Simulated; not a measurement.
# Sc5Pd4Si6, BLYP: a self-consistent calculation at fixed positions

Program: an electronic-structure code (development build), plane waves with its own PAW datasets. The cell is a slab in vacuum. It was generated, and needn't be a real material.

## Input

Lengths are in Å, energies in eV and positions fractional. Keys for the starting density, mixing and convergence are left out.

```yaml
crystal:
  lattice:
    - [8.475235, 0.0, 0.0]
    - [-3.907653, -9.233907, 0.0]
    - [0.0, 0.0, 19.98197471]
  atoms:
    - { symbol: Sc, position: [0.991397, 0.201699, 0.5643114] }
    - { symbol: Sc, position: [0.270201, 0.843023, 0.47562925] }
    - { symbol: Sc, position: [0.734441, 0.364808, 0.46636227] }
    - { symbol: Sc, position: [0.706224, 0.842606, 0.52990478] }
    - { symbol: Sc, position: [0.314711, 0.33923, 0.42538338] }
    - { symbol: Pd, position: [0.451501, 0.337918, 0.57387049] }
    - { symbol: Pd, position: [0.905034, 0.673808, 0.48194974] }
    - { symbol: Pd, position: [0.568329, 0.105396, 0.54745753] }
    - { symbol: Pd, position: [0.106017, 0.491161, 0.45428017] }
    - { symbol: Si, position: [0.718951, 0.077724, 0.44980225] }
    - { symbol: Si, position: [0.953625, 0.485437, 0.57461662] }
    - { symbol: Si, position: [0.269931, 0.083512, 0.50696665] }
    - { symbol: Si, position: [0.015787, 0.873825, 0.54599812] }
    - { symbol: Si, position: [0.407377, 0.641986, 0.45179864] }
    - { symbol: Si, position: [0.578379, 0.517324, 0.51310796] }
kpoints:
  mp_grid: { grid: [3, 2, 1], shift: [0.0, 0.0, 0.0] }
magnetization:
  spin_polarized: false
scf:
  occupations: { method: methfessel_paxton, width: 0.2395 }
  lower_state_search: "off"
hamiltonian:
  pseudopotentials: { kind: paw }
  xc: blyp
efield:
  axis: 3
  dipole_correction: true
  amplitude: 0.141
basis:
  ecutwfc: 420
```

## Result

- Free energy: -42492.7769 eV per cell, -2832.8518 eV per atom (its zero depends on the PAW datasets)
- Energy extrapolated to zero smearing: -42492.7772 eV per cell
- Valence electrons: 151
- k-points at the start of the run: 4
- Spin: not polarised

Electrons near each atom are the smooth valence density's integral over a sphere (radii in Å: Sc 1.40, Pd 1.40, Si 1.40). The spheres may overlap, only waves up to 11 Å⁻¹ are summed, and the values aren't ionic charges.

| Atom | Electrons |
|---|---|
| Sc 1 | 9.23 |
| Sc 2 | 9.50 |
| Sc 3 | 9.53 |
| Sc 4 | 9.44 |
| Sc 5 | 9.38 |
| Pd 6 | 17.36 |
| Pd 7 | 17.37 |
| Pd 8 | 17.24 |
| Pd 9 | 17.24 |
| Si 10 | 3.09 |
| Si 11 | 2.88 |
| Si 12 | 3.29 |
| Si 13 | 3.45 |
| Si 14 | 3.22 |
| Si 15 | 3.77 |

Long-wave Fourier components of the smooth valence density, as its integral over the cell times exp(-iG·r), in electrons:

| h k l | d, Å | Re | Im |
|---|---|---|---|
| 0 0 1 | 19.982 | -142 | 4.54 |
| 0 0 2 | 9.991 | 116 | -7.30 |
| 0 1 0 | 9.234 | -19.0 | -17.7 |
| 0 1 1 | 8.382 | 26.0 | 23.6 |
| 0 1 -1 | 8.382 | 8.25 | 4.86 |
| 1 0 0 | 7.805 | -3.37 | 2.54 |
| 1 -1 0 | 7.597 | -9.94 | -15.2 |
| 1 0 1 | 7.270 | -4.49 | -11.9 |
| 1 0 -1 | 7.270 | 8.92 | 4.86 |
| 1 -1 1 | 7.101 | 14.6 | 19.6 |
| 1 -1 -1 | 7.101 | 6.66 | 10.3 |
| 0 1 2 | 6.781 | -28.2 | -22.6 |
| 0 1 -2 | 6.781 | 3.78 | 13.0 |
| 0 0 3 | 6.661 | -81.2 | 7.16 |

This state isn't known to be the ground state.
